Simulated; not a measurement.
# Ta4Pb2S10, PBE: a self-consistent calculation at fixed positions

Program: an electronic-structure code (development build), plane waves with its own PAW datasets. The cell is a known structure type with other elements put in, then strained and with its atoms displaced. It was generated, and needn't be a real material.

## Input

Lengths are in Å, energies in eV and positions fractional. Keys for the starting density, mixing and convergence are left out.

```yaml
crystal:
  lattice:
    - [7.552668, -0.059446, -0.003122]
    - [-0.086631, 10.817337, 0.07754]
    - [-0.00154, 0.026239, 3.667729]
  atoms:
    - { symbol: Ta, position: [0.473399, 0.180457, 0.549625] }
    - { symbol: Ta, position: [0.528748, 0.827318, 0.539087] }
    - { symbol: Ta, position: [0.987796, 0.33343, 0.462715] }
    - { symbol: Ta, position: [0.038328, 0.666236, 0.496063] }
    - { symbol: Pb, position: [0.987448, 0.010808, 0.971419] }
    - { symbol: Pb, position: [0.484289, 0.502993, 0.972847] }
    - { symbol: S, position: [0.830493, 0.101752, 0.482905] }
    - { symbol: S, position: [0.169399, 0.914174, 0.515059] }
    - { symbol: S, position: [0.341586, 0.402783, 0.547506] }
    - { symbol: S, position: [0.684339, 0.611358, 0.494643] }
    - { symbol: S, position: [0.169708, 0.197605, 0.01211] }
    - { symbol: S, position: [0.834322, 0.802996, 0.029524] }
    - { symbol: S, position: [0.691268, 0.306363, 0.990035] }
    - { symbol: S, position: [0.328783, 0.698234, 0.027951] }
    - { symbol: S, position: [0.508463, 0.992794, 0.997919] }
    - { symbol: S, position: [0.99672, 0.494841, 0.03979] }
kpoints:
  mp_grid: { grid: [3, 2, 5], shift: [0.0, 0.5, 0.5] }
magnetization:
  spin_polarized: false
scf:
  occupations: { method: fermi_dirac, width: 0.0881 }
  lower_state_search: "off"
hamiltonian:
  pseudopotentials: { kind: paw }
  xc: pbe
basis:
  ecutwfc: 420
```

## Result

- Free energy: -72560.7344 eV per cell, -4535.0459 eV per atom (its zero depends on the PAW datasets)
- Energy extrapolated to zero smearing: -72560.5616 eV per cell
- Valence electrons: 140
- k-points at the start of the run: 15
- Spin: not polarised

Electrons near each atom are the smooth valence density's integral over a sphere (radii in Å: Ta 1.40, Pb 1.40, S 1.32). The spheres may overlap, only waves up to 11 Å⁻¹ are summed, and the values aren't ionic charges.

| Atom | Electrons |
|---|---|
| Ta 1 | 10.81 |
| Ta 2 | 10.88 |
| Ta 3 | 10.98 |
| Ta 4 | 10.84 |
| Pb 5 | 12.46 |
| Pb 6 | 12.46 |
| S 7 | 5.53 |
| S 8 | 5.41 |
| S 9 | 5.68 |
| S 10 | 5.40 |
| S 11 | 5.42 |
| S 12 | 5.32 |
| S 13 | 5.31 |
| S 14 | 5.41 |
| S 15 | 5.42 |
| S 16 | 5.55 |

Long-wave Fourier components of the smooth valence density, as its integral over the cell times exp(-iG·r), in electrons:

| h k l | d, Å | Re | Im |
|---|---|---|---|
| 0 1 0 | 10.816 | -1.06 | -0.86 |
| 1 0 0 | 7.552 | 0.95 | -0.89 |
| 1 -1 0 | 6.239 | 4.66 | 4.46 |
| 1 1 0 | 6.146 | 3.65 | 0.91 |
| 0 2 0 | 5.408 | 0.54 | -0.89 |
| 1 -2 0 | 4.430 | 2.16 | 1.40 |
| 1 2 0 | 4.364 | 1.42 | -2.05 |
| 2 0 0 | 3.776 | 39.6 | 1.44 |
| 0 0 1 | 3.667 | -6.32 | 4.13 |
| 0 3 0 | 3.605 | 1.52 | -0.25 |
| 2 -1 0 | 3.583 | -5.73 | 0.48 |
| 2 1 0 | 3.547 | 4.54 | -1.76 |
| 0 1 1 | 3.488 | 1.21 | 2.35 |
| 0 1 -1 | 3.458 | 0.23 | -3.58 |

This state isn't known to be the ground state.
